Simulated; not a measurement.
# Sb2Tm6Fe, a composed functional: a self-consistent calculation at fixed positions

Program: an electronic-structure code (development build), plane waves with its own PAW datasets. The cell matches entry 1531863 of the Crystallography Open Database, at 0.998 times its volume per atom.

## Input

Lengths are in Å, energies in eV and positions fractional. Keys for the starting density, mixing and convergence are left out.

```yaml
crystal:
  lattice:
    - [7.992099, 0.0, 0.0]
    - [-3.99605, 6.921366, 0.0]
    - [0.0, 0.0, 4.111479]
  atoms:
    - { symbol: Sb, position: [0.3333, 0.6667, 0.0] }
    - { symbol: Sb, position: [0.6667, 0.3333, 0.0] }
    - { symbol: Tm, position: [0.242, 0.0, 0.0] }
    - { symbol: Tm, position: [0.758, 0.758, 0.0] }
    - { symbol: Tm, position: [0.0, 0.242, 0.0] }
    - { symbol: Tm, position: [0.597, 0.0, 0.5] }
    - { symbol: Tm, position: [0.403, 0.403, 0.5] }
    - { symbol: Tm, position: [0.0, 0.597, 0.5] }
    - { symbol: Fe, position: [0.0, 0.0, 0.5] }
kpoints:
  mp_grid: { grid: [3, 3, 5], shift: [0.0, 0.0, 0.0] }
magnetization:
  spin_polarized: false
scf:
  occupations: { method: fermi_dirac }
  lower_state_search: "off"
hamiltonian:
  pseudopotentials: { kind: paw }
  xc: { exchange: { pbe: 0.47, rpbe: 0.53 }, correlation: pbesol }
basis:
  ecutwfc: 420
```

## Result

- Free energy: -95076.9336 eV per cell, -10564.1037 eV per atom (its zero depends on the PAW datasets)
- Energy extrapolated to zero smearing: -95075.8461 eV per cell
- Valence electrons: 184
- k-points at the start of the run: 12
- Spin: not polarised

Electrons near each atom are the smooth valence density's integral over a sphere (radii in Å: Sb 1.40, Tm 1.40, Fe 1.40). The spheres may overlap, only waves up to 11 Å⁻¹ are summed, and the values aren't ionic charges.

| Atom | Electrons |
|---|---|
| Sb 1 | 13.39 |
| Sb 2 | 13.39 |
| Tm 3 | 20.95 |
| Tm 4 | 20.95 |
| Tm 5 | 20.95 |
| Tm 6 | 20.88 |
| Tm 7 | 20.88 |
| Tm 8 | 20.88 |
| Fe 9 | 15.58 |

Long-wave Fourier components of the smooth valence density, as its integral over the cell times exp(-iG·r), in electrons:

| h k l | d, Å | Re | Im |
|---|---|---|---|
| 0 1 0 | 6.921 | 11.4 | 0.00 |
| 1 0 0 | 6.921 | 11.4 | 0.00 |
| 1 -1 0 | 6.921 | 11.3 | 0.00 |
| 0 0 1 | 4.112 | 8.91 | 0.00 |
| 1 1 0 | 3.996 | -4.52 | 3.39 |
| 1 -2 0 | 3.996 | -4.52 | 3.39 |
| 2 -1 0 | 3.996 | -4.52 | -3.39 |
| 0 1 1 | 3.535 | 7.22 | 0.00 |
| 0 1 -1 | 3.535 | 7.22 | 0.00 |
| 1 0 1 | 3.535 | 7.22 | 0.00 |
| 1 0 -1 | 3.535 | 7.22 | 0.00 |
| 1 -1 1 | 3.535 | 7.21 | 0.00 |
| 1 -1 -1 | 3.535 | 7.21 | 0.00 |
| 0 2 0 | 3.461 | 14.3 | 0.00 |

This state isn't known to be the ground state.
